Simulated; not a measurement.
# Pd4Cl8, PBE: a self-consistent calculation at fixed positions

Program: an electronic-structure code (development build), plane waves with its own PAW datasets. The cell is a slab in vacuum. It was generated, and needn't be a real material.

## Input

Lengths are in Å, energies in eV and positions fractional. Keys for the starting density, mixing and convergence are left out.

```yaml
crystal:
  lattice:
    - [11.895029, 0.0, 0.0]
    - [0.127313, 3.372416, 0.0]
    - [0.0, 0.0, 23.04284053]
  atoms:
    - { symbol: Pd, position: [0.113531, 0.551873, 0.47859542] }
    - { symbol: Pd, position: [0.176794, 0.602985, 0.61212468] }
    - { symbol: Pd, position: [0.581004, 0.13332, 0.47060703] }
    - { symbol: Pd, position: [0.670733, 0.10372, 0.62670798] }
    - { symbol: Cl, position: [0.891696, 0.986444, 0.35512295] }
    - { symbol: Cl, position: [0.979187, 0.982547, 0.52272052] }
    - { symbol: Cl, position: [0.442174, 0.522904, 0.44878088] }
    - { symbol: Cl, position: [0.529929, 0.620028, 0.6054903] }
    - { symbol: Cl, position: [0.736752, 0.562182, 0.48209397] }
    - { symbol: Cl, position: [0.821614, 0.569022, 0.64487706] }
    - { symbol: Cl, position: [0.191576, 0.068539, 0.43245453] }
    - { symbol: Cl, position: [0.308564, 0.016496, 0.57448581] }
kpoints:
  mp_grid: { grid: [2, 5, 1], shift: [0.5, 0.5, 0.0] }
magnetization:
  spin_polarized: false
scf:
  occupations: { method: fermi_dirac }
hamiltonian:
  pseudopotentials: { kind: paw }
  xc: pbe
basis:
  ecutwfc: 420
```

## Result

- Free energy: -36527.5273 eV per cell, -3043.9606 eV per atom (its zero depends on the PAW datasets)
- Energy extrapolated to zero smearing: -36527.3704 eV per cell
- Valence electrons: 128
- k-points at the start of the run: 5
- Spin: not polarised

Electrons near each atom are the smooth valence density's integral over a sphere (radii in Å: Pd 1.40, Cl 1.28). The spheres may overlap, only waves up to 11 Å⁻¹ are summed, and the values aren't ionic charges.

| Atom | Electrons |
|---|---|
| Pd 1 | 17.39 |
| Pd 2 | 16.97 |
| Pd 3 | 17.18 |
| Pd 4 | 17.05 |
| Cl 5 | 5.89 |
| Cl 6 | 6.13 |
| Cl 7 | 6.26 |
| Cl 8 | 6.14 |
| Cl 9 | 6.10 |
| Cl 10 | 6.12 |
| Cl 11 | 6.38 |
| Cl 12 | 6.15 |

Long-wave Fourier components of the smooth valence density, as its integral over the cell times exp(-iG·r), in electrons:

| h k l | d, Å | Re | Im |
|---|---|---|---|
| 0 0 1 | 23.043 | -108 | 21.1 |
| 1 0 0 | 11.887 | -1.23 | 1.11 |
| 0 0 2 | 11.521 | 60.2 | -26.8 |
| 1 0 1 | 10.564 | -0.93 | -2.10 |
| 1 0 -1 | 10.564 | 4.69 | 7.70 |
| 1 0 2 | 8.273 | -0.10 | -5.06 |
| 1 0 -2 | 8.273 | -5.02 | -15.3 |
| 0 0 3 | 7.681 | -12.7 | 11.8 |
| 1 0 3 | 6.451 | 2.29 | 12.6 |
| 1 0 -3 | 6.451 | -0.11 | 11.9 |
| 2 0 0 | 5.943 | -9.07 | -42.2 |
| 0 0 4 | 5.761 | -11.5 | 16.5 |
| 2 0 1 | 5.755 | 16.6 | 23.8 |
| 2 0 -1 | 5.755 | -8.75 | 53.3 |

This state isn't known to be the ground state.
